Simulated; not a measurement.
# Rb2Er2S4, PBE: a self-consistent calculation at fixed positions

Program: an electronic-structure code (development build), plane waves with its own PAW datasets. The cell is a known structure type with other elements put in, at an estimated volume. It was generated, and needn't be a real material.

## Input

Lengths are in Å, energies in eV and positions fractional. Keys for the starting density, mixing and convergence are left out.

```yaml
crystal:
  lattice:
    - [0.0, 7.17170266, 0.0]
    - [-4.14058759, 4.78113172, 7.55712381]
    - [0.0, 4.78113172, 7.55712381]
  atoms:
    - { symbol: Rb, position: [0.0, 0.0, 0.0] }
    - { symbol: Rb, position: [0.5, 0.5, 0.5] }
    - { symbol: Er, position: [0.0, 0.0, 0.5], spin: 3.0 }
    - { symbol: Er, position: [0.5, 0.5, 0.0], spin: -3.0 }
    - { symbol: S, position: [0.03186, 0.5, 0.20221] }
    - { symbol: S, position: [0.53186, 0.0, 0.70221] }
    - { symbol: S, position: [0.46814, 0.0, 0.29779] }
    - { symbol: S, position: [0.96814, 0.5, 0.79779] }
kpoints:
  mp_grid: { grid: [3, 4, 5], shift: [0.5, 0.0, 0.0] }
magnetization:
  spin_polarized: true
scf:
  occupations: { method: fermi_dirac }
hamiltonian:
  pseudopotentials: { kind: paw }
  xc: pbe
basis:
  ecutwfc: 420
```

## Result

- Free energy: -34331.2320 eV per cell, -4291.4040 eV per atom (its zero depends on the PAW datasets)
- Energy extrapolated to zero smearing: -34331.1766 eV per cell
- Valence electrons: 86
- k-points at the start of the run: 31
- Spin: collinear
- Total spin moment of the cell: about 0.0 μB

Electrons near each atom are the smooth valence density's integral over a sphere (radii in Å: Rb 1.40, Er 1.40, S 1.32). The spheres may overlap, only waves up to 11 Å⁻¹ are summed, and the values aren't ionic charges. The spin moments are the program's own, from other spheres that don't overlap.

| Atom | Electrons | Spin moment, μB |
|---|---|---|
| Rb 1 | 7.48 | 0.00 |
| Rb 2 | 7.48 | 0.00 |
| Er 3 | 19.75 | 2.76 |
| Er 4 | 19.75 | -2.76 |
| S 5 | 5.33 | 0.02 |
| S 6 | 5.33 | -0.02 |
| S 7 | 5.33 | -0.02 |
| S 8 | 5.33 | 0.02 |

Long-wave Fourier components of the smooth valence density, as its integral over the cell times exp(-iG·r), in electrons:

| h k l | d, Å | Re | Im |
|---|---|---|---|
| 0 1 1 | 7.557 | -31.3 | 0.00 |
| 0 2 2 | 3.779 | 31.1 | 0.00 |
| 1 0 1 | 3.542 | -20.1 | 0.00 |
| 1 2 1 | 3.542 | -20.1 | 0.00 |
| 2 1 1 | 3.542 | -20.1 | 0.00 |
| 1 1 0 | 3.419 | 27.9 | 0.00 |
| 1 -1 0 | 3.419 | 27.9 | 0.00 |
| 2 2 2 | 3.419 | 27.9 | 0.00 |
| 1 1 2 | 3.030 | 47.6 | 0.00 |
| 1 3 2 | 3.030 | 47.6 | 0.00 |
| 2 0 0 | 3.030 | 47.6 | 0.00 |
| 1 0 -1 | 2.813 | -15.4 | 0.00 |
| 1 -2 -1 | 2.813 | -15.4 | 0.00 |
| 2 3 3 | 2.813 | -15.4 | 0.00 |

This state isn't known to be the ground state. An open f shell has many self-consistent states, and a run often ends in a higher one.
